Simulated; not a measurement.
# La2B4, LDA with spin-orbit coupling: a self-consistent calculation at fixed positions

Program: an electronic-structure code (development build), plane waves with its own PAW datasets. The cell is a known structure type with other elements put in, at an estimated volume. It was generated, and needn't be a real material.

## Input

Lengths are in Å, energies in eV and positions fractional. Keys for the starting density, mixing and convergence are left out.

```yaml
crystal:
  lattice:
    - [0.0, 3.835715, 0.0]
    - [3.835715, 0.0, 0.0]
    - [1.917858, 1.917858, -6.082425]
  atoms:
    - { symbol: La, position: [0.0, 0.0, 0.0] }
    - { symbol: La, position: [0.75, 0.25, 0.5] }
    - { symbol: B, position: [0.414, 0.414, 0.172] }
    - { symbol: B, position: [0.164, 0.664, 0.672] }
    - { symbol: B, position: [0.336, 0.836, 0.328] }
    - { symbol: B, position: [0.586, 0.586, 0.828] }
kpoints:
  mp_grid: { grid: [5, 5, 3], shift: [0.0, 0.0, 0.0] }
magnetization:
  noncollinear: true
  spin_orbit: true
scf:
  occupations: { method: fermi_dirac }
hamiltonian:
  pseudopotentials: { kind: paw_fr }
  xc: lda
basis:
  ecutwfc: 420
```

## Result

- Free energy: -12761.1514 eV per cell, -2126.8586 eV per atom (its zero depends on the PAW datasets)
- Energy extrapolated to zero smearing: -12761.0880 eV per cell
- Valence electrons: 34
- k-points at the start of the run: 24
- Spin: spinor wavefunctions, with every site's spin moment under 0.01 μB

Electrons near each atom are the smooth valence density's integral over a sphere (radii in Å: La 1.40, B 1.15). The spheres may overlap, only waves up to 11 Å⁻¹ are summed, and the values aren't ionic charges.

| Atom | Electrons |
|---|---|
| La 1 | 8.39 |
| La 2 | 8.39 |
| B 3 | 2.59 |
| B 4 | 2.59 |
| B 5 | 2.59 |
| B 6 | 2.59 |

Long-wave Fourier components of the smooth valence density, as its integral over the cell times exp(-iG·r), in electrons:

| h k l | d, Å | Re | Im |
|---|---|---|---|
| 0 1 0 | 3.658 | 2.39 | -2.39 |
| 0 1 1 | 3.658 | 2.39 | 2.39 |
| 1 0 0 | 3.658 | 2.39 | 2.39 |
| 1 0 1 | 3.658 | 2.39 | -2.39 |
| 0 0 2 | 3.041 | 5.09 | 0.00 |
| 0 1 2 | 2.787 | 3.60 | -3.60 |
| 0 1 -1 | 2.787 | 3.60 | 3.60 |
| 1 0 2 | 2.787 | 3.60 | 3.60 |
| 1 0 -1 | 2.787 | 3.60 | -3.60 |
| 1 1 0 | 2.477 | 7.16 | 0.00 |
| 1 1 2 | 2.477 | 7.17 | 0.00 |
| 1 -1 1 | 2.477 | 7.16 | 0.00 |
| 1 -1 -1 | 2.477 | 7.16 | 0.00 |
| 0 1 -2 | 2.054 | 2.43 | -2.43 |

This state isn't known to be the ground state.
